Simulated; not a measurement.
# Mn2, PBE: a self-consistent calculation at fixed positions

Program: an electronic-structure code (development build), plane waves with its own PAW datasets. The cell is a known structure type with other elements put in, at an estimated volume. It was generated, and needn't be a real material.

## Input

Lengths are in Å, energies in eV and positions fractional. Keys for the starting density, mixing and convergence are left out.

```yaml
crystal:
  lattice:
    - [2.70909707, 0.08935348, -0.01391698]
    - [-1.47198592, 2.33402489, -0.0274777]
    - [0.23363378, -0.04623811, 4.28113412]
  atoms:
    - { symbol: Mn, position: [0.330134864, 0.678263522, 0.246874535], spin: 3.37, spin_axis: [0.0, 0.0, 1.0] }
    - { symbol: Mn, position: [0.652450071, 0.342467614, 0.747360536], spin: 3.37, spin_axis: [1.0, 0.0, 0.0] }
kpoints:
  mp_grid: { grid: [8, 7, 4], shift: [0.5, 0.0, 0.5] }
magnetization:
  noncollinear: true
  spin_orbit: false
scf:
  occupations: { method: fermi_dirac, width: 0.046 }
hamiltonian:
  pseudopotentials: { kind: paw }
  xc: pbe
basis:
  ecutwfc: 420
```

## Result

The moments were held by a constraint that the input above leaves out: spin_locking {"lock_directions": true}.

- Free energy: -7796.7787 eV per cell, -3898.3893 eV per atom (its zero depends on the PAW datasets)
- Energy extrapolated to zero smearing: -7796.7647 eV per cell
- Valence electrons: 30
- k-points at the start of the run: 112
- Spin: spinor wavefunctions
- Total spin moment of the cell: about (2.8, 0.0, 2.8) μB

Electrons near each atom are the smooth valence density's integral over a sphere (radii in Å: Mn 1.40). The spheres may overlap, only waves up to 11 Å⁻¹ are summed, and the values aren't ionic charges. The spin moments are the program's own, under a smooth weight round each atom that overlaps its neighbours', so an atom can show some of a neighbour's spin and they needn't add up to the total.

| Atom | Electrons | Spin moment (x, y, z), μB |
|---|---|---|
| Mn 1 | 14.50 | 0.03, 0.00, 2.58 |
| Mn 2 | 14.50 | 2.58, 0.00, 0.03 |

Long-wave Fourier components of the smooth valence density, as its integral over the cell times exp(-iG·r), in electrons:

| h k l | d, Å | Re | Im |
|---|---|---|---|
| 0 0 1 | 4.281 | 0.04 | 0.00 |
| 0 1 0 | 2.381 | -8.64 | 0.56 |
| 1 -1 0 | 2.369 | -8.27 | -1.00 |
| 1 0 0 | 2.338 | -9.14 | -0.50 |
| 0 0 2 | 2.140 | -15.9 | -0.58 |
| 1 -1 1 | 2.123 | 13.8 | 1.91 |
| 0 1 -1 | 2.105 | -13.6 | 1.13 |
| 1 0 1 | 2.077 | -13.1 | -0.96 |
| 0 1 1 | 2.057 | 13.3 | -0.63 |
| 1 0 -1 | 2.028 | 12.8 | 0.47 |
| 1 -1 -1 | 2.025 | -13.2 | -1.35 |
| 1 -1 2 | 1.634 | 5.63 | 0.89 |
| 0 1 -2 | 1.614 | 5.70 | -0.58 |
| 1 0 2 | 1.602 | 6.07 | 0.55 |
